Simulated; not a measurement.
# O4Cs2Cu, r2SCAN +U: a self-consistent calculation at fixed positions

Program: an electronic-structure code (development build), plane waves with its own PAW datasets. The cell is a known structure type with other elements put in, at an estimated volume. It was generated, and needn't be a real material.

## Input

Lengths are in Å, energies in eV and positions fractional. Keys for the starting density, mixing and convergence are left out.

```yaml
crystal:
  lattice:
    - [0.0, 4.29103535, 0.0]
    - [4.29103535, 0.0, 0.0]
    - [2.14551767, 2.14551767, -6.58607241]
  atoms:
    - { symbol: O, position: [0.0, 0.5, 0.0] }
    - { symbol: O, position: [0.5, 0.0, 0.0] }
    - { symbol: Cs, position: [0.3569, 0.3569, 0.2862] }
    - { symbol: Cs, position: [0.6431, 0.6431, 0.7138] }
    - { symbol: Cu, position: [0.0, 0.0, 0.0], spin: 1.0 }
    - { symbol: O, position: [0.1523, 0.1523, 0.6954] }
    - { symbol: O, position: [0.8477, 0.8477, 0.3046] }
kpoints:
  mp_grid: { grid: [5, 5, 3], shift: [0.0, 0.0, 0.0] }
magnetization:
  spin_polarized: true
scf:
  occupations: { method: fermi_dirac, width: 0.1049 }
hamiltonian:
  pseudopotentials: { kind: paw }
  xc: r2scan
  hubbard:
    projectors: all-electron-ortho-atomic
    sites:
      - { species: Cu, l: d, u_eff: 5.54 }
      - { species: O, l: p, u_eff: 4.9 }
basis:
  ecutwfc: 500
```

## Result

- Free energy: -20265.8017 eV per cell, -2895.1145 eV per atom (its zero depends on the PAW datasets)
- Energy extrapolated to zero smearing: -20265.8017 eV per cell
- Valence electrons: 61
- k-points at the start of the run: 38 (the crystal's symmetry wasn't imposed)
- Spin: collinear
- Total spin moment of the cell: about 5.0 μB

Electrons near each atom are the smooth valence density's integral over a sphere (radii in Å: O 0.95, Cs 1.40, Cu 1.40). The spheres may overlap, only waves up to 11 Å⁻¹ are summed, and the values aren't ionic charges. The spin moments are the program's own, from other spheres that don't overlap.

| Atom | Electrons | Spin moment, μB |
|---|---|---|
| O 1 | 5.49 | 0.88 |
| O 2 | 5.49 | 0.88 |
| Cs 3 | 6.76 | 0.05 |
| Cs 4 | 6.76 | 0.05 |
| Cu 5 | 18.61 | 0.84 |
| O 6 | 5.47 | 0.87 |
| O 7 | 5.47 | 0.87 |

Long-wave Fourier components of the smooth valence density, as its integral over the cell times exp(-iG·r), in electrons:

| h k l | d, Å | Re | Im |
|---|---|---|---|
| 0 0 1 | 6.586 | 22.1 | 0.00 |
| 0 1 0 | 4.080 | 16.0 | 0.00 |
| 1 0 0 | 4.080 | 16.0 | 0.00 |
| 0 1 1 | 4.080 | 16.0 | 0.00 |
| 1 0 1 | 4.080 | 16.0 | 0.00 |
| 0 0 2 | 3.293 | 10.8 | 0.00 |
| 0 1 -1 | 3.069 | 11.4 | 0.00 |
| 1 0 -1 | 3.069 | 11.6 | 0.00 |
| 0 1 2 | 3.069 | 11.4 | 0.00 |
| 1 0 2 | 3.069 | 11.6 | 0.00 |
| 1 1 1 | 3.034 | 20.7 | 0.00 |
| 1 -1 0 | 3.034 | 20.7 | 0.00 |
| 1 1 0 | 2.756 | 1.44 | 0.00 |
| 1 -1 1 | 2.756 | 1.44 | 0.00 |

This state isn't known to be the ground state.
